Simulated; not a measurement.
# Cu2Si2Sm2, r2SCAN +U: a self-consistent calculation at fixed positions

Program: an electronic-structure code (development build), plane waves with its own PAW datasets. The cell matches entry 1542216 of the Crystallography Open Database, at 1.013 times its volume per atom.

## Input

Lengths are in Å, energies in eV and positions fractional. Keys for the starting density, mixing and convergence are left out.

```yaml
crystal:
  lattice:
    - [4.20312247, 0.0, 0.0]
    - [-2.10156123, 3.64001453, 0.0]
    - [0.0, 0.0, 7.70220936]
  atoms:
    - { symbol: Cu, position: [0.3333, 0.6667, 0.25], spin: 1.0 }
    - { symbol: Cu, position: [0.6666, 0.3333, 0.75], spin: -1.0 }
    - { symbol: Si, position: [0.3333, 0.6667, 0.75], spin: 0.0 }
    - { symbol: Si, position: [0.6666, 0.3333, 0.25], spin: 0.0 }
    - { symbol: Sm, position: [0.0, 0.0, 0.0], spin: 5.0 }
    - { symbol: Sm, position: [0.0, 0.0, 0.5], spin: -5.0 }
kpoints:
  mp_grid: { grid: [5, 5, 3], shift: [0.0, 0.0, 0.0] }
magnetization:
  spin_polarized: true
scf:
  occupations: { method: fermi_dirac }
hamiltonian:
  pseudopotentials: { kind: paw }
  xc: r2scan
  hubbard:
    projectors: all-electron-ortho-atomic
    sites:
      - { species: Cu, l: d, u: 1.83, j: 0.59 }
      - { species: Sm, l: f, u: 3.75, j: 0.53 }
basis:
  ecutwfc: 500
```

## Result

- Free energy: -31059.3295 eV per cell, -5176.5549 eV per atom (its zero depends on the PAW datasets)
- Energy extrapolated to zero smearing: -31059.2770 eV per cell
- Valence electrons: 78
- k-points at the start of the run: 38
- Spin: collinear
- Total spin moment of the cell: about 0.0 μB

Electrons near each atom are the smooth valence density's integral over a sphere (radii in Å: Cu 1.40, Si 1.40, Sm 1.40). The spheres may overlap, only waves up to 11 Å⁻¹ are summed, and the values aren't ionic charges. The spin moments are the program's own, from other spheres that don't overlap.

| Atom | Electrons | Spin moment, μB |
|---|---|---|
| Cu 1 | 18.77 | 0.00 |
| Cu 2 | 18.77 | 0.00 |
| Si 3 | 3.47 | 0.00 |
| Si 4 | 3.47 | 0.00 |
| Sm 5 | 13.59 | 5.25 |
| Sm 6 | 13.60 | -5.25 |

Long-wave Fourier components of the smooth valence density, as its integral over the cell times exp(-iG·r), in electrons:

| h k l | d, Å | Re | Im |
|---|---|---|---|
| 0 0 2 | 3.851 | -14.8 | 0.00 |
| 0 1 0 | 3.640 | 2.76 | 0.00 |
| 1 0 0 | 3.640 | 2.75 | -0.01 |
| 1 -1 0 | 3.640 | 2.75 | -0.01 |
| 0 1 1 | 3.291 | 23.8 | 0.00 |
| 0 1 -1 | 3.291 | -23.8 | 0.00 |
| 1 0 1 | 3.291 | -23.8 | -0.01 |
| 1 0 -1 | 3.291 | 23.8 | 0.01 |
| 1 -1 1 | 3.291 | 23.8 | 0.01 |
| 1 -1 -1 | 3.291 | -23.8 | -0.01 |
| 0 1 2 | 2.645 | 29.5 | 0.00 |
| 0 1 -2 | 2.645 | 29.5 | 0.00 |
| 1 0 2 | 2.645 | 29.5 | 0.00 |
| 1 0 -2 | 2.645 | 29.5 | 0.00 |

This state isn't known to be the ground state. An open f shell has many self-consistent states, and a run often ends in a higher one.
